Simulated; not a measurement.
# Lu2Ni4, a composed functional: a self-consistent calculation at fixed positions

Program: an electronic-structure code (development build), plane waves with its own PAW datasets. The cell is strained, with displaced atoms. It was generated, and needn't be a real material.

## Input

Lengths are in Å, energies in eV and positions fractional. Keys for the starting density, mixing and convergence are left out.

```yaml
crystal:
  lattice:
    - [-0.055732, 3.539775, 3.44299]
    - [3.39062, 0.020234, 3.367024]
    - [3.43495, 3.508138, -0.024096]
  atoms:
    - { symbol: Lu, position: [0.008886, 0.003648, 0.979968] }
    - { symbol: Lu, position: [0.247871, 0.269016, 0.247151] }
    - { symbol: Ni, position: [0.633038, 0.609988, 0.626274], spin: 2.0 }
    - { symbol: Ni, position: [0.115821, 0.63585, 0.622944], spin: -2.0 }
    - { symbol: Ni, position: [0.612968, 0.652636, 0.131745], spin: 2.0 }
    - { symbol: Ni, position: [0.61544, 0.151838, 0.618384], spin: -2.0 }
kpoints:
  mp_grid: { grid: [3, 3, 3], shift: [0, 0, 0] }
magnetization:
  spin_polarized: true
scf:
  occupations: { method: gaussian, width: 0.0155 }
hamiltonian:
  pseudopotentials: { kind: paw }
  xc:
    exchange: hjs_pbesol
    correlation: pbesol
    exx: { coeff: 0.266, omega: 0.28 }
basis:
  ecutwfc: 420
```

## Result

The hybrid ran on the mesh above. Its free energy and density were then corrected to a 5×5×5 mesh, by adding the change that a PBEsol run showed between the two meshes.

- Free energy: -52545.1212 eV per cell, -8757.5202 eV per atom (its zero depends on the PAW datasets)
- Valence electrons: 122
- k-points at the start of the run: 14
- Spin: collinear
- Total spin moment of the cell: about 0.3 μB

Electrons near each atom are the smooth valence density's integral over a sphere (radii in Å: Lu 1.40, Ni 1.38). The spheres may overlap, only waves up to 11 Å⁻¹ are summed, and the values aren't ionic charges. The spin moments are the program's own, from other spheres that don't overlap.

| Atom | Electrons | Spin moment, μB |
|---|---|---|
| Lu 1 | 23.07 | 0.06 |
| Lu 2 | 23.07 | 0.06 |
| Ni 3 | 18.13 | 0.00 |
| Ni 4 | 18.09 | 0.01 |
| Ni 5 | 18.08 | 0.01 |
| Ni 6 | 18.12 | 0.01 |

Long-wave Fourier components of the smooth valence density, as its integral over the cell times exp(-iG·r), in electrons:

| h k l | d, Å | Re | Im |
|---|---|---|---|
| 1 0 0 | 4.055 | -1.90 | 0.42 |
| 0 0 1 | 4.006 | -2.66 | 3.44 |
| 1 1 1 | 3.967 | -2.67 | 1.67 |
| 0 1 0 | 3.936 | -4.42 | 1.30 |
| 1 0 1 | 3.514 | -0.95 | 0.78 |
| 0 1 1 | 3.439 | 5.43 | 3.40 |
| 1 1 0 | 3.416 | 0.97 | 0.51 |
| 2 1 1 | 2.468 | 30.1 | -2.69 |
| 1 -1 0 | 2.462 | 29.9 | -1.56 |
| 1 0 -1 | 2.460 | 29.9 | -5.07 |
| 1 1 2 | 2.454 | 30.0 | 3.30 |
| 0 1 -1 | 2.431 | 29.7 | 0.15 |
| 1 2 1 | 2.389 | 28.9 | -5.94 |
| 2 0 1 | 2.126 | 27.6 | 29.5 |

This state isn't known to be the ground state.
